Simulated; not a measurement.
# V6Si2, PBE with spin-orbit coupling: a self-consistent calculation at fixed positions

Program: an electronic-structure code (development build), plane waves with its own PAW datasets. The cell matches entry 1541176 of the Crystallography Open Database, at 1.043 times its volume per atom.

## Input

Lengths are in Å, energies in eV and positions fractional. Keys for the starting density, mixing and convergence are left out.

```yaml
crystal:
  lattice:
    - [4.7721, 0.0, 0.0]
    - [0.0, 4.7721, 0.0]
    - [0.0, 0.0, 4.7721]
  atoms:
    - { symbol: V, position: [0.25, 0.0, 0.5], spin: 2, spin_axis: [0.0, 0.0, 1.0] }
    - { symbol: V, position: [0.5, 0.75, 0.0], spin: 2, spin_axis: [0.0, 0.0, 1.0] }
    - { symbol: V, position: [0.75, 0.0, 0.5], spin: 2, spin_axis: [0.0, 0.0, 1.0] }
    - { symbol: V, position: [0.5, 0.25, 0.0], spin: 2, spin_axis: [0.0, 0.0, 1.0] }
    - { symbol: V, position: [0.0, 0.5, 0.75], spin: 2, spin_axis: [0.0, 0.0, 1.0] }
    - { symbol: V, position: [0.0, 0.5, 0.25], spin: 2, spin_axis: [0.0, 0.0, 1.0] }
    - { symbol: Si, position: [0.0, 0.0, 0.0] }
    - { symbol: Si, position: [0.5, 0.5, 0.5] }
kpoints:
  mp_grid: { grid: [4, 4, 4], shift: [0.5, 0.5, 0.5] }
magnetization:
  noncollinear: true
  spin_orbit: true
scf:
  occupations: { method: fermi_dirac }
hamiltonian:
  pseudopotentials: { kind: paw_fr }
  xc: pbe
basis:
  ecutwfc: 420
```

## Result

- Free energy: -18750.4504 eV per cell, -2343.8063 eV per atom (its zero depends on the PAW datasets)
- Energy extrapolated to zero smearing: -18750.2628 eV per cell
- Valence electrons: 86
- k-points at the start of the run: 6
- Spin: spinor wavefunctions, with every site's spin moment under 0.01 μB

Electrons near each atom are the smooth valence density's integral over a sphere (radii in Å: V 1.40, Si 1.40). The spheres may overlap, only waves up to 11 Å⁻¹ are summed, and the values aren't ionic charges.

| Atom | Electrons |
|---|---|
| V 1 | 12.48 |
| V 2 | 12.48 |
| V 3 | 12.48 |
| V 4 | 12.48 |
| V 5 | 12.48 |
| V 6 | 12.48 |
| Si 7 | 3.69 |
| Si 8 | 3.69 |

Long-wave Fourier components of the smooth valence density, as its integral over the cell times exp(-iG·r), in electrons:

| h k l | d, Å | Re | Im |
|---|---|---|---|
| 0 1 1 | 3.374 | -15.2 | 0.00 |
| 0 1 -1 | 3.374 | -15.2 | 0.00 |
| 1 0 1 | 3.374 | -15.2 | 0.00 |
| 1 0 -1 | 3.374 | -15.2 | 0.00 |
| 1 1 0 | 3.374 | -15.2 | 0.00 |
| 1 -1 0 | 3.374 | -15.2 | 0.00 |
| 0 0 2 | 2.386 | 14.6 | 0.00 |
| 0 2 0 | 2.386 | 14.6 | 0.00 |
| 2 0 0 | 2.386 | 14.6 | 0.00 |
| 0 1 2 | 2.134 | 24.3 | 0.00 |
| 0 1 -2 | 2.134 | 24.3 | 0.00 |
| 0 2 1 | 2.134 | -24.3 | 0.00 |
| 0 2 -1 | 2.134 | -24.3 | 0.00 |
| 1 0 2 | 2.134 | -24.3 | 0.00 |

This state isn't known to be the ground state.
